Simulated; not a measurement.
# SmFe5, PBE: a self-consistent calculation at fixed positions

Program: an electronic-structure code (development build), plane waves with its own PAW datasets. The cell is strained, with displaced atoms. It was generated, and needn't be a real material.

## Input

Lengths are in Å, energies in eV and positions fractional. Keys for the starting density, mixing and convergence are left out.

```yaml
crystal:
  lattice:
    - [5.001417, 0.11464, 0.053772]
    - [-2.401428, 4.37118, -0.001679]
    - [0.044991, 0.024353, 4.226666]
  atoms:
    - { symbol: Sm, position: [0.019781, 0.001081, 0.008062], spin: 5.0 }
    - { symbol: Fe, position: [0.362272, 0.686313, 0.023839], spin: -4.0 }
    - { symbol: Fe, position: [0.663173, 0.340724, 0.004667], spin: 4.0 }
    - { symbol: Fe, position: [0.487255, 0.995217, 0.519251], spin: -4.0 }
    - { symbol: Fe, position: [0.495452, 0.491242, 0.50306], spin: 4.0 }
    - { symbol: Fe, position: [0.97047, 0.482232, 0.513699], spin: -4.0 }
kpoints:
  mp_grid: { grid: [4, 4, 4], shift: [0.0, 0.5, 0.5] }
magnetization:
  spin_polarized: true
scf:
  occupations: { method: fermi_dirac }
hamiltonian:
  pseudopotentials: { kind: paw }
  xc: pbe
basis:
  ecutwfc: 420
```

## Result

- Free energy: -30646.3488 eV per cell, -5107.7248 eV per atom (its zero depends on the PAW datasets)
- Energy extrapolated to zero smearing: -30646.1572 eV per cell
- Valence electrons: 96
- k-points at the start of the run: 32
- Spin: collinear
- Total spin moment of the cell: about -6.1 μB

Electrons near each atom are the smooth valence density's integral over a sphere (radii in Å: Sm 1.40, Fe 1.40). The spheres may overlap, only waves up to 11 Å⁻¹ are summed, and the values aren't ionic charges. The spin moments are the program's own, from other spheres that don't overlap.

| Atom | Electrons | Spin moment, μB |
|---|---|---|
| Sm 1 | 13.81 | 5.48 |
| Fe 2 | 15.66 | -2.52 |
| Fe 3 | 15.72 | -2.51 |
| Fe 4 | 15.73 | -2.42 |
| Fe 5 | 15.82 | -2.31 |
| Fe 6 | 15.67 | -2.54 |

Long-wave Fourier components of the smooth valence density, as its integral over the cell times exp(-iG·r), in electrons:

| h k l | d, Å | Re | Im |
|---|---|---|---|
| 1 0 0 | 4.438 | -18.0 | 0.85 |
| 0 1 0 | 4.425 | -14.3 | -0.86 |
| 1 -1 0 | 4.269 | -13.9 | -3.43 |
| 0 0 1 | 4.226 | -1.97 | 0.05 |
| 1 0 1 | 3.098 | 6.01 | -0.61 |
| 0 1 1 | 3.072 | 11.1 | 2.91 |
| 0 1 -1 | 3.040 | 8.27 | 1.72 |
| 1 0 -1 | 3.024 | 8.15 | -1.02 |
| 1 -1 1 | 3.023 | 11.2 | -1.14 |
| 1 -1 -1 | 2.984 | 8.43 | 2.21 |
| 1 1 0 | 2.592 | 17.8 | -7.68 |
| 2 -1 0 | 2.498 | 17.0 | -4.49 |
| 1 -2 0 | 2.491 | 17.1 | 1.30 |
| 1 1 1 | 2.230 | 32.5 | -4.41 |

This state isn't known to be the ground state. An open f shell has many self-consistent states, and a run often ends in a higher one.
